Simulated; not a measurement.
# Ca2Ti2O6, PBE +U: a self-consistent calculation at fixed positions

Program: an electronic-structure code (development build), plane waves with its own PAW datasets. The cell matches entry 1567490 of the Crystallography Open Database, at 0.971 times its volume per atom.

## Input

Lengths are in Å, energies in eV and positions fractional. Keys for the starting density, mixing and convergence are left out.

```yaml
crystal:
  lattice:
    - [3.85872669, 0.0, 0.0]
    - [0.0, 7.71745337, 0.0]
    - [0.0, 0.0, 3.85872669]
  atoms:
    - { symbol: Ca, position: [0.0, 0.0, 0.0] }
    - { symbol: Ca, position: [0.0, 0.5, 0.0] }
    - { symbol: Ti, position: [0.5, 0.25, 0.5] }
    - { symbol: Ti, position: [0.5, 0.75, 0.5] }
    - { symbol: O, position: [0.0, 0.25, 0.5] }
    - { symbol: O, position: [0.0, 0.75, 0.5] }
    - { symbol: O, position: [0.5, 0.0, 0.5] }
    - { symbol: O, position: [0.5, 0.5, 0.5] }
    - { symbol: O, position: [0.5, 0.25, 0.0] }
    - { symbol: O, position: [0.5, 0.75, 0.0] }
kpoints:
  mp_grid: { grid: [5, 3, 5], shift: [0.5, 0.5, 0.5] }
magnetization:
  spin_polarized: false
scf:
  occupations: { method: fermi_dirac }
hamiltonian:
  pseudopotentials: { kind: paw }
  xc: pbe
  hubbard:
    projectors: all-electron-ortho-atomic
    sites: [{ species: Ti, l: d, u_eff: 5.97 }]
basis:
  ecutwfc: 420
```

## Result

- Free energy: -12043.3538 eV per cell, -1204.3354 eV per atom (its zero depends on the PAW datasets)
- Energy extrapolated to zero smearing: -12043.3538 eV per cell
- Valence electrons: 80
- k-points at the start of the run: 12
- Spin: not polarised

Electrons near each atom are the smooth valence density's integral over a sphere (radii in Å: Ca 1.40, Ti 1.40, O 0.95). The spheres may overlap, only waves up to 11 Å⁻¹ are summed, and the values aren't ionic charges.

| Atom | Electrons |
|---|---|
| Ca 1 | 8.37 |
| Ca 2 | 8.37 |
| Ti 3 | 12.14 |
| Ti 4 | 12.14 |
| O 5 | 5.78 |
| O 6 | 5.78 |
| O 7 | 5.78 |
| O 8 | 5.78 |
| O 9 | 5.78 |
| O 10 | 5.78 |

Eigenvalues of the Hubbard occupation matrices (for one spin):

- Ti 3 3d: 0.16 0.16 0.16 0.30 0.30
- Ti 4 3d: 0.16 0.16 0.16 0.30 0.30

Long-wave Fourier components of the smooth valence density, as its integral over the cell times exp(-iG·r), in electrons:

| h k l | d, Å | Re | Im |
|---|---|---|---|
| 0 0 1 | 3.859 | -13.6 | 0.00 |
| 1 0 0 | 3.859 | -13.6 | 0.00 |
| 0 2 0 | 3.859 | -13.6 | 0.00 |
| 1 0 1 | 2.728 | 14.8 | 0.00 |
| 1 0 -1 | 2.728 | 14.8 | 0.00 |
| 0 2 1 | 2.728 | 14.8 | 0.00 |
| 0 2 -1 | 2.728 | 14.8 | 0.00 |
| 1 2 0 | 2.728 | 14.8 | 0.00 |
| 1 -2 0 | 2.728 | 14.8 | 0.00 |
| 1 2 1 | 2.228 | 18.6 | 0.00 |
| 1 2 -1 | 2.228 | 18.6 | 0.00 |
| 1 -2 1 | 2.228 | 18.6 | 0.00 |
| 1 -2 -1 | 2.228 | 18.6 | 0.00 |
| 0 0 2 | 1.929 | 33.2 | 0.00 |

This state isn't known to be the ground state.
